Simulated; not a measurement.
# Hf4Ba2, PBE: a self-consistent calculation at fixed positions

Program: an electronic-structure code (development build), plane waves with its own PAW datasets. The cell is a known structure type with other elements put in, at an estimated volume. It was generated, and needn't be a real material.

## Input

Lengths are in Å, energies in eV and positions fractional. Keys for the starting density, mixing and convergence are left out.

```yaml
crystal:
  lattice:
    - [-3.759478, 3.759478, 3.25971]
    - [3.759478, -3.759478, 3.25971]
    - [3.759478, 3.759478, -3.25971]
  atoms:
    - { symbol: Hf, position: [0.6704, 0.1704, 0.8408] }
    - { symbol: Hf, position: [0.1704, 0.3296, 0.5] }
    - { symbol: Hf, position: [0.3296, 0.8296, 0.1592] }
    - { symbol: Hf, position: [0.8296, 0.6704, 0.5] }
    - { symbol: Ba, position: [0.25, 0.25, 0.0] }
    - { symbol: Ba, position: [0.75, 0.75, 0.0] }
kpoints:
  mp_grid: { grid: [4, 4, 4], shift: [0.5, 0.5, 0.5] }
magnetization:
  spin_polarized: false
scf:
  occupations: { method: fermi_dirac }
  lower_state_search: "off"
hamiltonian:
  pseudopotentials: { kind: paw }
  xc: pbe
basis:
  ecutwfc: 420
```

## Result

- Free energy: -74775.9329 eV per cell, -12462.6555 eV per atom (its zero depends on the PAW datasets)
- Energy extrapolated to zero smearing: -74775.7885 eV per cell
- Valence electrons: 124
- k-points at the start of the run: 11
- Spin: not polarised

Electrons near each atom are the smooth valence density's integral over a sphere (radii in Å: Hf 1.40, Ba 1.40). The spheres may overlap, only waves up to 11 Å⁻¹ are summed, and the values aren't ionic charges.

| Atom | Electrons |
|---|---|
| Hf 1 | 23.70 |
| Hf 2 | 23.70 |
| Hf 3 | 23.70 |
| Hf 4 | 23.70 |
| Ba 5 | 7.69 |
| Ba 6 | 7.69 |

Long-wave Fourier components of the smooth valence density, as its integral over the cell times exp(-iG·r), in electrons:

| h k l | d, Å | Re | Im |
|---|---|---|---|
| 0 0 1 | 5.317 | -6.83 | 0.00 |
| 1 -1 0 | 5.317 | -6.83 | 0.00 |
| 1 -1 -1 | 3.760 | -32.8 | 0.00 |
| 1 -1 1 | 3.760 | -32.8 | 0.00 |
| 1 1 -1 | 3.260 | 64.8 | 0.00 |
| 0 1 1 | 2.989 | 50.7 | 0.00 |
| 0 1 -2 | 2.989 | -50.7 | 0.00 |
| 1 0 1 | 2.989 | -50.7 | 0.00 |
| 1 0 -2 | 2.989 | 50.7 | 0.00 |
| 1 -2 0 | 2.989 | -50.7 | 0.00 |
| 1 -2 1 | 2.989 | 50.7 | 0.00 |
| 2 -1 0 | 2.989 | 50.7 | 0.00 |
| 2 -1 -1 | 2.989 | -50.7 | 0.00 |
| 0 2 -1 | 2.779 | -20.7 | 0.00 |

This state isn't known to be the ground state.
